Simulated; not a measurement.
# Hg4Cu2Hf2, PBE: a self-consistent calculation at fixed positions

Program: an electronic-structure code (development build), plane waves with its own PAW datasets. The cell is strained, with displaced atoms. It was generated, and needn't be a real material.

## Input

Lengths are in Å, energies in eV and positions fractional. Keys for the starting density, mixing and convergence are left out.

```yaml
crystal:
  lattice:
    - [-3.529855, 6.97243, 3.506975]
    - [3.447986, -0.009405, 3.443917]
    - [3.445865, 3.447862, -0.007284]
  atoms:
    - { symbol: Hg, position: [0.011238, 0.030193, 0.933473] }
    - { symbol: Hg, position: [0.496746, 0.494852, 0.020665] }
    - { symbol: Hg, position: [0.363887, 0.12599, 0.748307] }
    - { symbol: Hg, position: [0.882747, 0.664031, 0.735463] }
    - { symbol: Cu, position: [0.255233, 0.755793, 0.491777] }
    - { symbol: Cu, position: [0.759459, 0.248394, 0.513913] }
    - { symbol: Hf, position: [0.131328, 0.367966, 0.23783] }
    - { symbol: Hf, position: [0.621345, 0.888877, 0.258611] }
kpoints:
  mp_grid: { grid: [3, 4, 5], shift: [0.5, 0.5, 0.0] }
magnetization:
  spin_polarized: false
scf:
  occupations: { method: fermi_dirac }
  lower_state_search: "off"
hamiltonian:
  pseudopotentials: { kind: paw }
  xc: pbe
basis:
  ecutwfc: 420
```

## Result

- Free energy: -99945.2108 eV per cell, -12493.1513 eV per atom (its zero depends on the PAW datasets)
- Energy extrapolated to zero smearing: -99945.1446 eV per cell
- Valence electrons: 170
- k-points at the start of the run: 30
- Spin: not polarised

Electrons near each atom are the smooth valence density's integral over a sphere (radii in Å: Hg 1.40, Cu 1.40, Hf 1.40). The spheres may overlap, only waves up to 11 Å⁻¹ are summed, and the values aren't ionic charges.

| Atom | Electrons |
|---|---|
| Hg 1 | 18.72 |
| Hg 2 | 18.69 |
| Hg 3 | 18.57 |
| Hg 4 | 18.56 |
| Cu 5 | 18.33 |
| Cu 6 | 18.28 |
| Hf 7 | 23.72 |
| Hf 8 | 23.66 |

Long-wave Fourier components of the smooth valence density, as its integral over the cell times exp(-iG·r), in electrons:

| h k l | d, Å | Re | Im |
|---|---|---|---|
| 1 0 0 | 8.088 | 0.93 | -4.32 |
| 1 0 1 | 4.165 | -2.20 | 6.55 |
| 0 1 0 | 4.162 | 5.27 | -3.14 |
| 0 1 1 | 4.157 | -4.27 | 3.03 |
| 2 0 0 | 4.044 | -3.41 | -8.79 |
| 1 -1 0 | 3.995 | 1.35 | 12.9 |
| 0 0 1 | 3.992 | -4.62 | -5.31 |
| 1 1 1 | 3.981 | -3.43 | 13.9 |
| 2 0 1 | 3.469 | -7.49 | -2.60 |
| 1 -1 -1 | 3.467 | -6.83 | -5.38 |
| 1 1 0 | 3.463 | -6.58 | -0.43 |
| 2 -1 0 | 3.192 | 1.84 | -2.58 |
| 1 0 -1 | 3.187 | 0.76 | -12.4 |
| 2 1 1 | 3.179 | -7.65 | 0.48 |

This state isn't known to be the ground state.
